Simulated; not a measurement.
# Rb2InCl6, PBE: a self-consistent calculation at fixed positions

Program: an electronic-structure code (development build), plane waves with its own PAW datasets. The cell is a known structure type with other elements put in, then strained and with its atoms displaced. It was generated, and needn't be a real material.

## Input

Lengths are in Å, energies in eV and positions fractional. Keys for the starting density, mixing and convergence are left out.

```yaml
crystal:
  lattice:
    - [-0.118474, 5.380407, 5.109662]
    - [5.112954, 0.008364, 4.982824]
    - [5.311212, 5.451827, -0.189894]
  atoms:
    - { symbol: Rb, position: [0.258306, 0.249521, 0.246232] }
    - { symbol: Rb, position: [0.740648, 0.752377, 0.746127] }
    - { symbol: In, position: [0.004307, 0.001507, 0.994155] }
    - { symbol: Cl, position: [0.76533, 0.24452, 0.234203] }
    - { symbol: Cl, position: [0.233173, 0.764275, 0.241492] }
    - { symbol: Cl, position: [0.236508, 0.765188, 0.762121] }
    - { symbol: Cl, position: [0.76839, 0.236723, 0.752438] }
    - { symbol: Cl, position: [0.231587, 0.235118, 0.762189] }
    - { symbol: Cl, position: [0.768608, 0.751574, 0.242476] }
kpoints:
  mp_grid: { grid: [3, 3, 3], shift: [0.0, 0.5, 0.0] }
magnetization:
  spin_polarized: false
scf:
  occupations: { method: fermi_dirac }
  lower_state_search: "off"
hamiltonian:
  pseudopotentials: { kind: paw }
  xc: pbe
basis:
  ecutwfc: 420
```

## Result

- Free energy: -18621.4653 eV per cell, -2069.0517 eV per atom (its zero depends on the PAW datasets)
- Energy extrapolated to zero smearing: -18621.3257 eV per cell
- Valence electrons: 73
- k-points at the start of the run: 14
- Spin: not polarised

Electrons near each atom are the smooth valence density's integral over a sphere (radii in Å: Rb 1.40, In 1.40, Cl 1.28). The spheres may overlap, only waves up to 11 Å⁻¹ are summed, and the values aren't ionic charges.

| Atom | Electrons |
|---|---|
| Rb 1 | 7.42 |
| Rb 2 | 7.42 |
| In 3 | 11.47 |
| Cl 4 | 6.14 |
| Cl 5 | 6.15 |
| Cl 6 | 6.17 |
| Cl 7 | 6.15 |
| Cl 8 | 6.20 |
| Cl 9 | 6.14 |

Long-wave Fourier components of the smooth valence density, as its integral over the cell times exp(-iG·r), in electrons:

| h k l | d, Å | Re | Im |
|---|---|---|---|
| 0 0 1 | 6.266 | 13.2 | 0.41 |
| 1 0 0 | 6.157 | 14.0 | -0.31 |
| 1 1 1 | 5.963 | 14.2 | 0.04 |
| 0 1 0 | 5.953 | 13.4 | -0.10 |
| 1 0 1 | 5.411 | 8.64 | -0.54 |
| 0 1 1 | 5.263 | 8.61 | 0.74 |
| 1 1 0 | 5.134 | 8.64 | -1.29 |
| 1 1 2 | 3.800 | 10.4 | 0.77 |
| 1 0 -1 | 3.792 | 10.6 | -0.98 |
| 1 -1 0 | 3.746 | 10.4 | -0.65 |
| 0 1 -1 | 3.745 | 10.3 | -1.42 |
| 2 1 1 | 3.704 | 10.4 | -0.53 |
| 1 2 1 | 3.569 | 10.1 | 0.03 |
| 1 0 2 | 3.282 | 7.86 | 0.37 |

This state isn't known to be the ground state.
